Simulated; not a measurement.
# Cd5Nb, r2SCAN: a self-consistent calculation at fixed positions

Program: an electronic-structure code (development build), plane waves with its own PAW datasets. The cell is a known structure type with other elements put in, at an estimated volume. It was generated, and needn't be a real material.

## Input

Lengths are in Å, energies in eV and positions fractional. Keys for the starting density, mixing and convergence are left out.

```yaml
crystal:
  lattice:
    - [5.929681, 0.0, 0.0]
    - [-2.96484, 5.135256, 0.0]
    - [0.0, 0.0, 4.724263]
  atoms:
    - { symbol: Cd, position: [0.5, 0.0, 0.5] }
    - { symbol: Cd, position: [0.5, 0.5, 0.5] }
    - { symbol: Cd, position: [0.0, 0.5, 0.5] }
    - { symbol: Nb, position: [0.0, 0.0, 0.0] }
    - { symbol: Cd, position: [0.3333, 0.6667, 0.0] }
    - { symbol: Cd, position: [0.6666, 0.3333, 0.0] }
kpoints:
  mp_grid: { grid: [4, 4, 4], shift: [0.0, 0.0, 0.5] }
magnetization:
  spin_polarized: false
scf:
  occupations: { method: fermi_dirac }
  lower_state_search: "off"
hamiltonian:
  pseudopotentials: { kind: paw }
  xc: r2scan
basis:
  ecutwfc: 500
```

## Result

- Free energy: -45901.1410 eV per cell, -7650.1902 eV per atom (its zero depends on the PAW datasets)
- Energy extrapolated to zero smearing: -45901.0600 eV per cell
- Valence electrons: 113
- k-points at the start of the run: 14
- Spin: not polarised

Electrons near each atom are the smooth valence density's integral over a sphere (radii in Å: Cd 1.40, Nb 1.40). The spheres may overlap, only waves up to 11 Å⁻¹ are summed, and the values aren't ionic charges.

| Atom | Electrons |
|---|---|
| Cd 1 | 18.76 |
| Cd 2 | 18.76 |
| Cd 3 | 18.76 |
| Nb 4 | 10.79 |
| Cd 5 | 18.76 |
| Cd 6 | 18.76 |

Long-wave Fourier components of the smooth valence density, as its integral over the cell times exp(-iG·r), in electrons:

| h k l | d, Å | Re | Im |
|---|---|---|---|
| 0 1 0 | 5.135 | -24.3 | 0.00 |
| 1 0 0 | 5.135 | -24.3 | -0.01 |
| 1 -1 0 | 5.135 | -24.3 | -0.01 |
| 0 0 1 | 4.724 | -7.09 | 0.00 |
| 0 1 1 | 3.477 | 7.69 | 0.00 |
| 0 1 -1 | 3.477 | 7.69 | 0.00 |
| 1 0 1 | 3.477 | 7.68 | 0.00 |
| 1 0 -1 | 3.477 | 7.68 | 0.00 |
| 1 -1 1 | 3.477 | 7.68 | 0.00 |
| 1 -1 -1 | 3.477 | 7.68 | 0.00 |
| 1 1 0 | 2.965 | 19.8 | 0.01 |
| 1 -2 0 | 2.965 | 19.8 | 0.01 |
| 2 -1 0 | 2.965 | 19.8 | 0.02 |
| 0 2 0 | 2.568 | 29.3 | 0.00 |

This state isn't known to be the ground state.
